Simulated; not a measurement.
# ScFe4, a composed functional: a self-consistent calculation at fixed positions

Program: an electronic-structure code (development build), plane waves with its own PAW datasets. The cell is a crystal's, with a point defect. It was generated, and needn't be a real material.

## Input

Lengths are in Å, energies in eV and positions fractional. Keys for the starting density, mixing and convergence are left out.

```yaml
crystal:
  lattice:
    - [0.06189, 3.470573, 3.617973]
    - [3.595549, 0.088273, 3.59159]
    - [3.667973, 3.516613, 0.015849]
  atoms:
    - { symbol: Sc, position: [0.967389, 0.016762, 0.987514] }
    - { symbol: Fe, position: [0.619151, 0.6291, 0.619331] }
    - { symbol: Fe, position: [0.11483, 0.616525, 0.639733] }
    - { symbol: Fe, position: [0.625817, 0.638477, 0.096314] }
    - { symbol: Fe, position: [0.646518, 0.130894, 0.610329] }
kpoints:
  mp_grid: { grid: [5, 5, 4], shift: [0.5, 0.5, 0.0] }
magnetization:
  spin_polarized: false
scf:
  occupations: { method: fermi_dirac }
  lower_state_search: "off"
hamiltonian:
  pseudopotentials: { kind: paw }
  xc:
    exchange: { pbe: { weight: 1.0, kappa: 0.542, mu: 0.1463 } }
    correlation: lda
basis:
  ecutwfc: 420
```

## Result

- Free energy: -20047.2284 eV per cell, -4009.4457 eV per atom (its zero depends on the PAW datasets)
- Energy extrapolated to zero smearing: -20046.9851 eV per cell
- Valence electrons: 75
- k-points at the start of the run: 51
- Spin: not polarised

Electrons near each atom are the smooth valence density's integral over a sphere (radii in Å: Sc 1.40, Fe 1.40). The spheres may overlap, only waves up to 11 Å⁻¹ are summed, and the values aren't ionic charges.

| Atom | Electrons |
|---|---|
| Sc 1 | 9.48 |
| Fe 2 | 15.68 |
| Fe 3 | 15.69 |
| Fe 4 | 15.68 |
| Fe 5 | 15.73 |

Long-wave Fourier components of the smooth valence density, as its integral over the cell times exp(-iG·r), in electrons:

| h k l | d, Å | Re | Im |
|---|---|---|---|
| 1 1 1 | 4.161 | -11.0 | -17.1 |
| 0 0 1 | 4.135 | -9.56 | 20.8 |
| 1 0 0 | 4.063 | -9.31 | 21.7 |
| 0 1 0 | 4.022 | -10.6 | 17.8 |
| 0 1 1 | 3.599 | 4.89 | -0.26 |
| 1 1 0 | 3.597 | 6.82 | 0.49 |
| 1 0 1 | 3.447 | 5.18 | 1.81 |
| 1 0 -1 | 2.548 | 5.51 | -1.29 |
| 1 2 1 | 2.540 | 5.43 | 2.22 |
| 1 1 2 | 2.538 | 5.60 | -2.81 |
| 2 1 1 | 2.504 | 4.77 | -1.06 |
| 0 1 -1 | 2.474 | 5.51 | 3.83 |
| 1 -1 0 | 2.443 | 4.99 | 3.82 |
| 1 2 2 | 2.186 | 18.8 | -10.6 |

This state isn't known to be the ground state.
